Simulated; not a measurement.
# Sn, r2SCAN: a self-consistent calculation at fixed positions

Program: an electronic-structure code (development build), plane waves with its own PAW datasets. The system is an isolated atom, molecule or cluster in a periodic box.

## Input

Lengths are in Å, energies in eV and positions fractional. Keys for the starting density, mixing and convergence are left out.

```yaml
crystal:
  lattice:
    - [7.476761, 0.0, 0.0]
    - [0.0, 7.476761, 0.0]
    - [0.0, 0.0, 7.476761]
  atoms:
    - { symbol: Sn, position: [0.5, 0.5, 0.5], spin: 2.0 }
kpoints:
  mp_grid: { grid: [1, 1, 1], shift: [0.0, 0.0, 0.0] }
magnetization:
  spin_polarized: true
scf:
  occupations: { method: fermi_dirac, width: 0.0555 }
hamiltonian:
  pseudopotentials: { kind: paw }
  xc: r2scan
basis:
  ecutwfc: 500
```

## Result

- Free energy: -6035.3208 eV per cell, -6035.3208 eV per atom (its zero depends on the PAW datasets)
- Energy extrapolated to zero smearing: -6035.3164 eV per cell
- Valence electrons: 14
- k-points at the start of the run: 1 (the crystal's symmetry wasn't imposed)
- Spin: collinear
- Total spin moment of the cell: about 2.0 μB

Electrons near each atom are the smooth valence density's integral over a sphere (radii in Å: Sn 1.40). The spheres may overlap, only waves up to 11 Å⁻¹ are summed, and the values aren't ionic charges. The spin moments are the program's own, from other spheres that don't overlap.

| Atom | Electrons | Spin moment, μB |
|---|---|---|
| Sn 1 | 11.97 | 1.97 |

Long-wave Fourier components of the smooth valence density, as its integral over the cell times exp(-iG·r), in electrons:

| h k l | d, Å | Re | Im |
|---|---|---|---|
| 0 0 1 | 7.477 | -12.5 | 0.00 |
| 0 1 0 | 7.477 | -12.5 | 0.00 |
| 1 0 0 | 7.477 | -12.5 | 0.00 |
| 0 1 1 | 5.287 | 11.2 | 0.00 |
| 0 1 -1 | 5.287 | 11.5 | 0.00 |
| 1 0 1 | 5.287 | 11.2 | 0.00 |
| 1 0 -1 | 5.287 | 11.5 | 0.00 |
| 1 1 0 | 5.287 | 11.5 | 0.00 |
| 1 -1 0 | 5.287 | 11.2 | 0.00 |
| 1 1 1 | 4.317 | -10.2 | 0.00 |
| 1 1 -1 | 4.317 | -10.8 | 0.00 |
| 1 -1 1 | 4.317 | -10.2 | 0.00 |
| 1 -1 -1 | 4.317 | -10.2 | 0.00 |
| 0 0 2 | 3.738 | 9.53 | 0.00 |

This state isn't known to be the ground state.
